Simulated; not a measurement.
# Ta2Te2O8, a composed functional: a self-consistent calculation at fixed positions

Program: an electronic-structure code (development build), plane waves with its own PAW datasets. The cell is a known structure type with other elements put in, then strained and with its atoms displaced. It was generated, and needn't be a real material.

## Input

Lengths are in Å, energies in eV and positions fractional. Keys for the starting density, mixing and convergence are left out.

```yaml
crystal:
  lattice:
    - [0.001504, 4.063657, -0.001787]
    - [6.511087, -2.029413, 0.003919]
    - [2.105839, 0.003689, -6.596554]
  atoms:
    - { symbol: Ta, position: [0.114101, 0.215586, 0.765618] }
    - { symbol: Ta, position: [0.889721, 0.780119, 0.231868] }
    - { symbol: Te, position: [0.202055, 0.403113, 0.183181] }
    - { symbol: Te, position: [0.785172, 0.604636, 0.815142] }
    - { symbol: O, position: [0.145511, 0.289582, 0.469289] }
    - { symbol: O, position: [0.864294, 0.714111, 0.526194] }
    - { symbol: O, position: [0.261642, 0.524637, 0.863896] }
    - { symbol: O, position: [0.737107, 0.480886, 0.138079] }
    - { symbol: O, position: [0.053865, 0.111185, 0.134521] }
    - { symbol: O, position: [0.931329, 0.877557, 0.882354] }
    - { symbol: O, position: [0.631732, 0.277606, 0.806703] }
    - { symbol: O, position: [0.346517, 0.72043, 0.204038] }
kpoints:
  mp_grid: { grid: [5, 3, 3], shift: [0.0, 0.5, 0.5] }
magnetization:
  spin_polarized: false
scf:
  occupations: { method: fermi_dirac }
  lower_state_search: "off"
hamiltonian:
  pseudopotentials: { kind: paw }
  xc: { exchange: r2scan, correlation: pbesol }
basis:
  ecutwfc: 500
```

## Result

- Free energy: -38476.6211 eV per cell, -3206.3851 eV per atom (its zero depends on the PAW datasets)
- Energy extrapolated to zero smearing: -38476.4916 eV per cell
- Valence electrons: 106
- k-points at the start of the run: 23
- Spin: not polarised

Electrons near each atom are the smooth valence density's integral over a sphere (radii in Å: Ta 1.40, Te 1.40, O 0.95). The spheres may overlap, only waves up to 11 Å⁻¹ are summed, and the values aren't ionic charges.

| Atom | Electrons |
|---|---|
| Ta 1 | 11.21 |
| Ta 2 | 11.33 |
| Te 3 | 14.63 |
| Te 4 | 14.64 |
| O 5 | 5.84 |
| O 6 | 5.84 |
| O 7 | 5.87 |
| O 8 | 5.88 |
| O 9 | 5.77 |
| O 10 | 5.81 |
| O 11 | 5.78 |
| O 12 | 5.81 |

Long-wave Fourier components of the smooth valence density, as its integral over the cell times exp(-iG·r), in electrons:

| h k l | d, Å | Re | Im |
|---|---|---|---|
| 0 0 1 | 6.598 | 21.2 | -0.68 |
| 0 1 0 | 6.204 | -24.9 | 1.07 |
| 0 1 1 | 5.414 | 0.20 | 0.73 |
| 0 1 -1 | 3.959 | -12.2 | 0.24 |
| 1 0 0 | 3.862 | 26.8 | -0.14 |
| 1 -1 0 | 3.861 | 29.1 | -0.29 |
| 1 0 1 | 3.481 | -11.3 | -1.01 |
| 1 -1 -1 | 3.478 | -9.37 | -1.37 |
| 0 1 2 | 3.367 | 4.10 | 0.06 |
| 0 0 2 | 3.299 | -27.3 | 0.46 |
| 0 2 1 | 3.207 | 28.2 | -1.08 |
| 1 -1 1 | 3.204 | 13.6 | 1.14 |
| 1 0 -1 | 3.203 | 12.9 | 2.32 |
| 0 2 0 | 3.102 | -13.6 | -0.80 |

This state isn't known to be the ground state.
